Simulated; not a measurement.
# Pr4Pd4Ag4, a composed functional: a self-consistent calculation at fixed positions

Program: an electronic-structure code (development build), plane waves with its own PAW datasets. The cell is a known structure type with other elements put in, at an estimated volume. It was generated, and needn't be a real material.

## Input

Lengths are in Å, energies in eV and positions fractional. Keys for the starting density, mixing and convergence are left out.

```yaml
crystal:
  lattice:
    - [7.220493, 0.0, 0.0]
    - [0.0, 4.520657, 0.0]
    - [0.0, 0.0, 7.707333]
  atoms:
    - { symbol: Pr, position: [0.0, 0.25, 0.7] }
    - { symbol: Pr, position: [0.5, 0.75, 0.2] }
    - { symbol: Pr, position: [0.5, 0.25, 0.8] }
    - { symbol: Pr, position: [0.0, 0.75, 0.3] }
    - { symbol: Pd, position: [0.199, 0.25, 0.09] }
    - { symbol: Pd, position: [0.301, 0.75, 0.59] }
    - { symbol: Pd, position: [0.699, 0.25, 0.41] }
    - { symbol: Pd, position: [0.801, 0.75, 0.91] }
    - { symbol: Ag, position: [0.301, 0.25, 0.41] }
    - { symbol: Ag, position: [0.199, 0.75, 0.91] }
    - { symbol: Ag, position: [0.801, 0.25, 0.09] }
    - { symbol: Ag, position: [0.699, 0.75, 0.59] }
kpoints:
  mp_grid: { grid: [3, 4, 3], shift: [0.0, 0.0, 0.5] }
magnetization:
  spin_polarized: false
scf:
  occupations: { method: gaussian, width: 0.0548 }
  lower_state_search: "off"
hamiltonian:
  pseudopotentials: { kind: paw }
  xc:
    exchange: { pbe: { weight: 1.0, kappa: 1.123, mu: 0.1468 } }
    correlation: pbe
basis:
  ecutwfc: 420
```

## Result

- Free energy: -85251.2669 eV per cell, -7104.2722 eV per atom (its zero depends on the PAW datasets)
- Energy extrapolated to zero smearing: -85251.1966 eV per cell
- Valence electrons: 200
- k-points at the start of the run: 12
- Spin: not polarised

Electrons near each atom are the smooth valence density's integral over a sphere (radii in Å: Pr 1.40, Pd 1.40, Ag 1.40). The spheres may overlap, only waves up to 11 Å⁻¹ are summed, and the values aren't ionic charges.

| Atom | Electrons |
|---|---|
| Pr 1 | 10.38 |
| Pr 2 | 10.38 |
| Pr 3 | 10.38 |
| Pr 4 | 10.38 |
| Pd 5 | 17.37 |
| Pd 6 | 17.37 |
| Pd 7 | 17.37 |
| Pd 8 | 17.37 |
| Ag 9 | 18.28 |
| Ag 10 | 18.28 |
| Ag 11 | 18.28 |
| Ag 12 | 18.28 |

Long-wave Fourier components of the smooth valence density, as its integral over the cell times exp(-iG·r), in electrons:

| h k l | d, Å | Re | Im |
|---|---|---|---|
| 1 0 1 | 5.269 | 22.3 | 0.00 |
| 1 0 -1 | 5.269 | 22.3 | 0.00 |
| 0 1 1 | 3.899 | -32.4 | 0.00 |
| 0 1 -1 | 3.899 | 32.4 | 0.00 |
| 0 0 2 | 3.854 | 24.1 | 0.00 |
| 2 0 0 | 3.610 | -60.1 | 0.00 |
| 1 1 1 | 3.431 | 3.03 | 0.00 |
| 1 1 -1 | 3.431 | 3.03 | 0.00 |
| 1 -1 1 | 3.431 | -3.03 | 0.00 |
| 1 -1 -1 | 3.431 | -3.03 | 0.00 |
| 1 0 2 | 3.400 | 3.24 | 0.00 |
| 1 0 -2 | 3.400 | -3.24 | 0.00 |
| 2 0 1 | 3.269 | 1.23 | 0.00 |
| 2 0 -1 | 3.269 | -1.23 | 0.00 |

This state isn't known to be the ground state.
